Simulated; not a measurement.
# Pt6Re3, a composed functional: a self-consistent calculation at fixed positions

Program: an electronic-structure code (development build), plane waves with its own PAW datasets. The cell is a known structure type with other elements put in, at an estimated volume. It was generated, and needn't be a real material.

## Input

Lengths are in Å, energies in eV and positions fractional. Keys for the starting density, mixing and convergence are left out.

```yaml
crystal:
  lattice:
    - [2.63662658, 4.56675731, 0.0]
    - [-2.63661572, 4.56675731, 0.0]
    - [0.0, 0.0, 4.90753837]
  atoms:
    - { symbol: Pt, position: [0.333, 0.667, 0.2491] }
    - { symbol: Pt, position: [0.0, 0.333, 0.2491] }
    - { symbol: Pt, position: [0.667, 0.0, 0.2491] }
    - { symbol: Pt, position: [0.0, 0.667, 0.7509] }
    - { symbol: Pt, position: [0.667, 0.333, 0.7509] }
    - { symbol: Pt, position: [0.333, 0.0, 0.7509] }
    - { symbol: Re, position: [0.3333, 0.3334, 0.5] }
    - { symbol: Re, position: [0.6667, 0.6666, 0.5] }
    - { symbol: Re, position: [0.0, 0.0, 0.0] }
kpoints:
  mp_grid: { grid: [4, 4, 4], shift: [0.0, 0.0, 0.5] }
magnetization:
  spin_polarized: false
scf:
  occupations: { method: fermi_dirac }
  lower_state_search: "off"
hamiltonian:
  pseudopotentials: { kind: paw }
  xc: { exchange: { rpbe: 0.19, pbe: 0.81 }, correlation: lda }
basis:
  ecutwfc: 420
```

## Result

- Free energy: -108529.6967 eV per cell, -12058.8552 eV per atom (its zero depends on the PAW datasets)
- Energy extrapolated to zero smearing: -108529.6045 eV per cell
- Valence electrons: 153
- k-points at the start of the run: 20
- Spin: not polarised

Electrons near each atom are the smooth valence density's integral over a sphere (radii in Å: Pt 1.40, Re 1.40). The spheres may overlap, only waves up to 11 Å⁻¹ are summed, and the values aren't ionic charges.

| Atom | Electrons |
|---|---|
| Pt 1 | 18.51 |
| Pt 2 | 18.51 |
| Pt 3 | 18.51 |
| Pt 4 | 18.51 |
| Pt 5 | 18.51 |
| Pt 6 | 18.51 |
| Re 7 | 16.68 |
| Re 8 | 16.68 |
| Re 9 | 16.76 |

Long-wave Fourier components of the smooth valence density, as its integral over the cell times exp(-iG·r), in electrons:

| h k l | d, Å | Re | Im |
|---|---|---|---|
| 0 0 1 | 4.907 | -11.4 | 0.00 |
| 1 0 0 | 4.567 | 0.13 | 0.00 |
| 1 1 0 | 4.567 | 0.13 | 0.00 |
| 0 1 0 | 4.567 | 0.12 | 0.00 |
| 1 0 1 | 3.343 | 18.4 | 0.00 |
| 1 0 -1 | 3.343 | 18.4 | 0.00 |
| 1 1 1 | 3.343 | 18.4 | 0.00 |
| 1 1 -1 | 3.343 | 18.4 | 0.00 |
| 0 1 1 | 3.343 | 18.4 | 0.00 |
| 0 1 -1 | 3.343 | 18.4 | 0.00 |
| 2 1 0 | 2.637 | -7.09 | 0.00 |
| 1 2 0 | 2.637 | -7.09 | 0.00 |
| 1 -1 0 | 2.637 | -7.09 | 0.00 |
| 0 0 2 | 2.454 | -32.9 | 0.00 |

This state isn't known to be the ground state.
